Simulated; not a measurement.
# NaF6P, a composed functional: a self-consistent calculation at fixed positions

Program: an electronic-structure code (development build), plane waves with its own PAW datasets. The cell is a slab in vacuum. It was generated, and needn't be a real material.

## Input

Lengths are in Å, energies in eV and positions fractional. Keys for the starting density, mixing and convergence are left out.

```yaml
crystal:
  lattice:
    - [5.473811, 0.0, 0.0]
    - [-2.64583, 4.6873, 0.0]
    - [0.0, 0.0, 13.504506]
  atoms:
    - { symbol: Na, position: [0.877954, 0.235637, 0.274519] }
    - { symbol: F, position: [0.264471, 0.145945, 0.049851] }
    - { symbol: F, position: [0.037919, 0.028379, 0.174605] }
    - { symbol: F, position: [0.011035, 0.596079, 0.185826] }
    - { symbol: F, position: [0.278982, 0.744112, 0.049568] }
    - { symbol: F, position: [0.435036, 0.019547, 0.178348] }
    - { symbol: F, position: [0.871606, 0.77217, 0.048507] }
    - { symbol: P, position: [0.158307, 0.884012, 0.107212] }
kpoints:
  mp_grid: { grid: [4, 4, 1], shift: [0.0, 0.0, 0.0] }
magnetization:
  spin_polarized: false
scf:
  occupations: { method: cold, width: 0.1007 }
  lower_state_search: "off"
hamiltonian:
  pseudopotentials: { kind: paw }
  xc: { exchange: r2scan, correlation: pbesol }
basis:
  ecutwfc: 500
```

## Result

- Free energy: -7123.3066 eV per cell, -890.4133 eV per atom (its zero depends on the PAW datasets)
- Energy extrapolated to zero smearing: -7123.3066 eV per cell
- Valence electrons: 56
- k-points at the start of the run: 10
- Spin: not polarised

Electrons near each atom are the smooth valence density's integral over a sphere (radii in Å: Na 1.40, F 0.96, P 1.39). The spheres may overlap, only waves up to 11 Å⁻¹ are summed, and the values aren't ionic charges.

| Atom | Electrons |
|---|---|
| Na 1 | 8.27 |
| F 2 | 7.04 |
| F 3 | 6.99 |
| F 4 | 6.85 |
| F 5 | 7.00 |
| F 6 | 6.90 |
| F 7 | 6.91 |
| P 8 | 13.13 |

Long-wave Fourier components of the smooth valence density, as its integral over the cell times exp(-iG·r), in electrons:

| h k l | d, Å | Re | Im |
|---|---|---|---|
| 0 0 1 | 13.505 | 31.4 | -36.6 |
| 0 0 2 | 6.752 | -3.31 | -28.7 |
| 1 0 0 | 4.767 | 16.5 | -9.63 |
| 0 1 0 | 4.687 | 14.7 | 3.70 |
| 1 -1 0 | 4.687 | -6.10 | -10.5 |
| 0 0 3 | 4.502 | -5.02 | -6.10 |
| 1 0 1 | 4.495 | 2.88 | -25.0 |
| 1 0 -1 | 4.495 | 8.36 | 1.17 |
| 0 1 1 | 4.428 | 6.81 | 0.53 |
| 0 1 -1 | 4.428 | 11.6 | 19.8 |
| 1 -1 1 | 4.428 | -1.84 | -3.89 |
| 1 -1 -1 | 4.428 | 6.37 | -20.1 |
| 1 0 2 | 3.894 | -18.0 | -14.5 |
| 1 0 -2 | 3.894 | 4.33 | -2.79 |

This state isn't known to be the ground state.
